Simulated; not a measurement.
# K10, PBE: a self-consistent calculation at fixed positions

Program: an electronic-structure code (development build), plane waves with its own PAW datasets. The system is an isolated atom, molecule or cluster in a periodic box.

## Input

Lengths are in Å, energies in eV and positions fractional. Keys for the starting density, mixing and convergence are left out.

```yaml
crystal:
  lattice:
    - [19.353669, 0.0, 0.0]
    - [0.0, 16.516566, 0.0]
    - [0.0, 0.0, 18.916546]
  atoms:
    - { symbol: K, position: [0.487751606, 0.51037884, 0.467614244] }
    - { symbol: K, position: [0.391654904, 0.479700889, 0.289493277] }
    - { symbol: K, position: [0.606061718, 0.660654885, 0.40412551] }
    - { symbol: K, position: [0.369406721, 0.347918975, 0.53667171] }
    - { symbol: K, position: [0.604066041, 0.331558803, 0.410029001] }
    - { symbol: K, position: [0.717045235, 0.49559747, 0.339728166] }
    - { symbol: K, position: [0.580816132, 0.525454001, 0.644614231] }
    - { symbol: K, position: [0.373069266, 0.668441197, 0.528347077] }
    - { symbol: K, position: [0.46045442, 0.365554942, 0.710506723] }
    - { symbol: K, position: [0.282954765, 0.652692397, 0.351890331] }
kpoints:
  mp_grid: { grid: [1, 1, 1], shift: [0.0, 0.0, 0.0] }
magnetization:
  spin_polarized: false
scf:
  occupations: { method: fermi_dirac, width: 0.0482 }
  lower_state_search: "off"
hamiltonian:
  pseudopotentials: { kind: paw }
  xc: pbe
basis:
  ecutwfc: 420
```

## Result

- Free energy: -15373.0116 eV per cell, -1537.3012 eV per atom (its zero depends on the PAW datasets)
- Energy extrapolated to zero smearing: -15372.9282 eV per cell
- Valence electrons: 90
- k-points at the start of the run: 1
- Spin: not polarised

Electrons near each atom are the smooth valence density's integral over a sphere (radii in Å: K 1.40). The spheres may overlap, only waves up to 11 Å⁻¹ are summed, and the values aren't ionic charges.

| Atom | Electrons |
|---|---|
| K 1 | 7.83 |
| K 2 | 7.80 |
| K 3 | 7.81 |
| K 4 | 7.80 |
| K 5 | 7.80 |
| K 6 | 7.81 |
| K 7 | 7.80 |
| K 8 | 7.80 |
| K 9 | 7.81 |
| K 10 | 7.81 |

Long-wave Fourier components of the smooth valence density, as its integral over the cell times exp(-iG·r), in electrons:

| h k l | d, Å | Re | Im |
|---|---|---|---|
| 1 0 0 | 19.354 | -61.6 | -6.05 |
| 0 0 1 | 18.916 | -60.3 | -15.5 |
| 0 1 0 | 16.517 | -64.0 | 1.50 |
| 1 0 1 | 13.528 | 43.9 | 6.11 |
| 1 0 -1 | 13.528 | 39.8 | 1.62 |
| 1 1 0 | 12.563 | 48.7 | 4.65 |
| 1 -1 0 | 12.563 | 39.6 | -2.66 |
| 0 1 1 | 12.441 | 50.9 | 8.13 |
| 0 1 -1 | 12.441 | 30.9 | -15.7 |
| 1 1 1 | 10.466 | -38.5 | -8.48 |
| 1 1 -1 | 10.466 | -26.5 | 9.18 |
| 1 -1 1 | 10.466 | -20.0 | 4.53 |
| 1 -1 -1 | 10.466 | -30.5 | -5.95 |
| 2 0 0 | 9.677 | 10.0 | 6.82 |

This state isn't known to be the ground state.
